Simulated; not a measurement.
# Mo2Te2Co2, PBE: a self-consistent calculation at fixed positions

Program: an electronic-structure code (development build), plane waves with its own PAW datasets. The cell is strained, with displaced atoms. It was generated, and needn't be a real material.

## Input

Lengths are in Å, energies in eV and positions fractional. Keys for the starting density, mixing and convergence are left out.

```yaml
crystal:
  lattice:
    - [5.154544, -0.005833, 0.007184]
    - [-0.00562, 4.951687, 0.005703]
    - [0.012117, 0.009982, 8.729914]
  atoms:
    - { symbol: Mo, position: [0.072795, 0.011752, 0.573026] }
    - { symbol: Mo, position: [0.519485, 0.587439, 0.458518] }
    - { symbol: Te, position: [0.940782, 0.990746, 0.998952] }
    - { symbol: Te, position: [0.502436, 0.50346, 0.999966] }
    - { symbol: Co, position: [0.97538, 0.520057, 0.297684] }
    - { symbol: Co, position: [0.479801, 0.996736, 0.718228] }
kpoints:
  mp_grid: { grid: [4, 4, 2], shift: [0.5, 0.5, 0.5] }
magnetization:
  spin_polarized: false
scf:
  occupations: { method: fermi_dirac }
  lower_state_search: "off"
hamiltonian:
  pseudopotentials: { kind: paw }
  xc: pbe
basis:
  ecutwfc: 420
```

## Result

- Free energy: -34109.5610 eV per cell, -5684.9268 eV per atom (its zero depends on the PAW datasets)
- Energy extrapolated to zero smearing: -34109.2881 eV per cell
- Valence electrons: 94
- k-points at the start of the run: 16
- Spin: not polarised

Electrons near each atom are the smooth valence density's integral over a sphere (radii in Å: Mo 1.40, Te 1.40, Co 1.39). The spheres may overlap, only waves up to 11 Å⁻¹ are summed, and the values aren't ionic charges.

| Atom | Electrons |
|---|---|
| Mo 1 | 12.02 |
| Mo 2 | 11.98 |
| Te 3 | 13.81 |
| Te 4 | 13.80 |
| Co 5 | 15.87 |
| Co 6 | 16.04 |

Long-wave Fourier components of the smooth valence density, as its integral over the cell times exp(-iG·r), in electrons:

| h k l | d, Å | Re | Im |
|---|---|---|---|
| 0 0 1 | 8.730 | -2.42 | 2.89 |
| 1 0 0 | 5.154 | -2.03 | 1.70 |
| 0 1 0 | 4.952 | 1.69 | 8.17 |
| 1 0 1 | 4.444 | 5.73 | -13.9 |
| 1 0 -1 | 4.433 | -6.91 | 28.3 |
| 0 0 2 | 4.365 | 13.8 | -0.32 |
| 0 1 1 | 4.311 | 3.73 | 30.4 |
| 0 1 -1 | 4.303 | -2.49 | -38.6 |
| 1 -1 0 | 3.575 | 10.6 | -1.63 |
| 1 1 0 | 3.567 | 7.96 | -8.43 |
| 1 0 2 | 3.336 | -7.42 | 5.04 |
| 1 0 -2 | 3.326 | 3.32 | -0.39 |
| 1 -1 1 | 3.309 | 12.1 | 4.85 |
| 1 -1 -1 | 3.308 | 11.8 | 3.29 |

This state isn't known to be the ground state.
